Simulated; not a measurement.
# PbCuCs2Cl6, PBE: a self-consistent calculation at fixed positions

Program: an electronic-structure code (development build), plane waves with its own PAW datasets. The cell is a known structure type with other elements put in, at an estimated volume. It was generated, and needn't be a real material.

## Input

Lengths are in Å, energies in eV and positions fractional. Keys for the starting density, mixing and convergence are left out.

```yaml
crystal:
  lattice:
    - [0.0, 5.332237, 5.332237]
    - [5.332237, 0.0, 5.332237]
    - [5.332237, 5.332237, 0.0]
  atoms:
    - { symbol: Pb, position: [0.0, 0.0, 0.0] }
    - { symbol: Cu, position: [0.5, 0.5, 0.5] }
    - { symbol: Cs, position: [0.75, 0.75, 0.75] }
    - { symbol: Cs, position: [0.25, 0.25, 0.25] }
    - { symbol: Cl, position: [0.7522, 0.7522, 0.2478] }
    - { symbol: Cl, position: [0.2478, 0.2478, 0.7522] }
    - { symbol: Cl, position: [0.2478, 0.7522, 0.7522] }
    - { symbol: Cl, position: [0.7522, 0.2478, 0.2478] }
    - { symbol: Cl, position: [0.7522, 0.2478, 0.7522] }
    - { symbol: Cl, position: [0.2478, 0.7522, 0.2478] }
kpoints:
  mp_grid: { grid: [3, 3, 3], shift: [0.0, 0.0, 0.0] }
magnetization:
  spin_polarized: false
scf:
  occupations: { method: gaussian, width: 0.0371 }
  lower_state_search: "off"
hamiltonian:
  pseudopotentials: { kind: paw }
  xc: pbe
basis:
  ecutwfc: 420
```

## Result

- Free energy: -36362.5992 eV per cell, -3636.2599 eV per atom (its zero depends on the PAW datasets)
- Energy extrapolated to zero smearing: -36362.5974 eV per cell
- Valence electrons: 93
- k-points at the start of the run: 4
- Spin: not polarised

Electrons near each atom are the smooth valence density's integral over a sphere (radii in Å: Pb 1.40, Cu 1.40, Cs 1.40, Cl 1.28). The spheres may overlap, only waves up to 11 Å⁻¹ are summed, and the values aren't ionic charges.

| Atom | Electrons |
|---|---|
| Pb 1 | 11.94 |
| Cu 2 | 17.94 |
| Cs 3 | 6.68 |
| Cs 4 | 6.68 |
| Cl 5 | 6.20 |
| Cl 6 | 6.20 |
| Cl 7 | 6.20 |
| Cl 8 | 6.20 |
| Cl 9 | 6.20 |
| Cl 10 | 6.20 |

Long-wave Fourier components of the smooth valence density, as its integral over the cell times exp(-iG·r), in electrons:

| h k l | d, Å | Re | Im |
|---|---|---|---|
| 0 0 1 | 6.157 | -5.47 | 0.00 |
| 0 1 0 | 6.157 | -5.47 | 0.00 |
| 1 0 0 | 6.157 | -5.47 | 0.00 |
| 1 1 1 | 6.157 | -5.47 | 0.00 |
| 0 1 1 | 5.332 | 27.4 | 0.00 |
| 1 0 1 | 5.332 | 27.4 | 0.00 |
| 1 1 0 | 5.332 | 27.4 | 0.00 |
| 0 1 -1 | 3.771 | 24.2 | 0.00 |
| 1 0 -1 | 3.771 | 24.2 | 0.00 |
| 1 1 2 | 3.771 | 24.2 | 0.00 |
| 1 2 1 | 3.771 | 24.2 | 0.00 |
| 1 -1 0 | 3.771 | 24.2 | 0.00 |
| 2 1 1 | 3.771 | 24.2 | 0.00 |
| 0 1 2 | 3.216 | -7.09 | 0.00 |

This state isn't known to be the ground state.
